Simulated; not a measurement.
# Fe4Si2, a composed functional: a self-consistent calculation at fixed positions

Program: an electronic-structure code (development build), plane waves with its own PAW datasets. The cell is a known structure type with other elements put in, at an estimated volume. It was generated, and needn't be a real material.

## Input

Lengths are in Å, energies in eV and positions fractional. Keys for the starting density, mixing and convergence are left out.

```yaml
crystal:
  lattice:
    - [1.980946, 3.431097, 0.0]
    - [-1.980946, 3.431097, 0.0]
    - [0.0, 0.0, 4.974977]
  atoms:
    - { symbol: Fe, position: [0.0, 0.0, 0.0] }
    - { symbol: Fe, position: [0.0, 0.0, 0.5] }
    - { symbol: Si, position: [0.3333, 0.3334, 0.25] }
    - { symbol: Si, position: [0.6666, 0.6667, 0.75] }
    - { symbol: Fe, position: [0.3333, 0.3334, 0.75] }
    - { symbol: Fe, position: [0.6666, 0.6667, 0.25] }
kpoints:
  mp_grid: { grid: [5, 5, 4], shift: [0.0, 0.0, 0.0] }
magnetization:
  spin_polarized: false
scf:
  occupations: { method: methfessel_paxton, width: 0.0105 }
  lower_state_search: "off"
hamiltonian:
  pseudopotentials: { kind: paw }
  xc: { exchange: r2scan, correlation: pbe }
basis:
  ecutwfc: 500
```

## Result

- Free energy: -19217.1932 eV per cell, -3202.8655 eV per atom (its zero depends on the PAW datasets)
- Energy extrapolated to zero smearing: -19217.1932 eV per cell
- Valence electrons: 72
- k-points at the start of the run: 27
- Spin: not polarised

Electrons near each atom are the smooth valence density's integral over a sphere (radii in Å: Fe 1.40, Si 1.40). The spheres may overlap, only waves up to 11 Å⁻¹ are summed, and the values aren't ionic charges.

| Atom | Electrons |
|---|---|
| Fe 1 | 16.06 |
| Fe 2 | 16.06 |
| Si 3 | 3.98 |
| Si 4 | 3.98 |
| Fe 5 | 16.32 |
| Fe 6 | 16.32 |

Long-wave Fourier components of the smooth valence density, as the integral over the cell of the density times exp(-iG·r), in electrons:

| h k l | d, Å | Re | Im |
|---|---|---|---|
| 0 1 0 | 3.431 | 10.8 | 0.00 |
| 1 0 0 | 3.431 | 10.8 | 0.00 |
| 1 1 0 | 3.431 | 10.8 | 0.00 |
| 0 1 1 | 2.825 | 17.7 | -0.01 |
| 0 1 -1 | 2.825 | -17.7 | 0.01 |
| 1 0 1 | 2.825 | 17.7 | 0.01 |
| 1 0 -1 | 2.825 | -17.7 | -0.01 |
| 1 1 1 | 2.825 | -17.7 | 0.00 |
| 1 1 -1 | 2.825 | 17.7 | 0.00 |
| 0 0 2 | 2.487 | -1.21 | 0.00 |
| 0 1 2 | 2.014 | 25.3 | 0.00 |
| 0 1 -2 | 2.014 | 25.3 | 0.00 |
| 1 0 2 | 2.014 | 25.3 | 0.00 |
| 1 0 -2 | 2.014 | 25.3 | 0.00 |

This state isn't known to be the ground state. Spin polarisation was switched off, and a magnetic state may lie much lower.
